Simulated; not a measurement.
# Tl4Sn4, r2SCAN with spin-orbit coupling: a self-consistent calculation at fixed positions

Program: an electronic-structure code (development build), plane waves with its own PAW datasets. The cell is strained, with displaced atoms. It was generated, and needn't be a real material.

## Input

Lengths are in Å, energies in eV and positions fractional. Keys for the starting density, mixing and convergence are left out.

```yaml
crystal:
  lattice:
    - [5.124675, 0.125559, -0.098174]
    - [0.041539, 5.23627, 4.189455]
    - [-0.209579, -5.479589, 4.473763]
  atoms:
    - { symbol: Tl, position: [0.506181, 0.747507, 0.247995] }
    - { symbol: Tl, position: [0.49584, 0.267418, 0.751963] }
    - { symbol: Sn, position: [0.041643, 0.478151, 0.985073] }
    - { symbol: Sn, position: [0.96688, 0.986919, 0.512154] }
    - { symbol: Sn, position: [0.510402, 0.281501, 0.257795] }
    - { symbol: Sn, position: [0.452785, 0.731382, 0.744427] }
    - { symbol: Tl, position: [0.963393, 0.99127, 0.992711] }
    - { symbol: Tl, position: [0.030177, 0.477341, 0.470858] }
kpoints:
  mp_grid: { grid: [4, 3, 3], shift: [0.0, 0.5, 0.0] }
magnetization:
  noncollinear: true
  spin_orbit: true
scf:
  occupations: { method: fermi_dirac }
hamiltonian:
  pseudopotentials: { kind: paw_fr }
  xc: r2scan
basis:
  ecutwfc: 500
```

## Result

- Free energy: -69814.8744 eV per cell, -8726.8593 eV per atom (its zero depends on the PAW datasets)
- Energy extrapolated to zero smearing: -69814.8027 eV per cell
- Valence electrons: 108
- k-points at the start of the run: 19
- Spin: spinor wavefunctions, with every site's spin moment under 0.01 μB

Electrons near each atom are the smooth valence density's integral over a sphere (radii in Å: Tl 1.40, Sn 1.40). The spheres may overlap, only waves up to 11 Å⁻¹ are summed, and the values aren't ionic charges.

| Atom | Electrons |
|---|---|
| Tl 1 | 11.27 |
| Tl 2 | 11.29 |
| Sn 3 | 12.09 |
| Sn 4 | 12.05 |
| Sn 5 | 12.09 |
| Sn 6 | 12.08 |
| Tl 7 | 11.25 |
| Tl 8 | 11.31 |

Long-wave Fourier components of the smooth valence density, as its integral over the cell times exp(-iG·r), in electrons:

| h k l | d, Å | Re | Im |
|---|---|---|---|
| 0 0 1 | 6.907 | -0.60 | 0.57 |
| 0 1 0 | 6.557 | -5.04 | -1.43 |
| 0 1 -1 | 5.347 | 0.03 | -2.41 |
| 1 0 0 | 5.118 | -0.55 | -2.60 |
| 0 1 1 | 4.325 | -4.23 | 1.58 |
| 1 0 -1 | 4.234 | -3.40 | -1.77 |
| 1 1 0 | 4.036 | 6.47 | 7.53 |
| 1 -1 0 | 4.033 | 2.27 | 9.60 |
| 1 0 1 | 4.000 | 4.36 | -0.04 |
| 1 1 -1 | 3.786 | -3.13 | -3.73 |
| 1 -1 1 | 3.615 | -4.13 | 0.82 |
| 0 0 2 | 3.454 | -0.77 | 4.12 |
| 1 -1 -1 | 3.365 | 0.03 | 1.87 |
| 0 1 -2 | 3.360 | 1.81 | 3.91 |

This state isn't known to be the ground state.
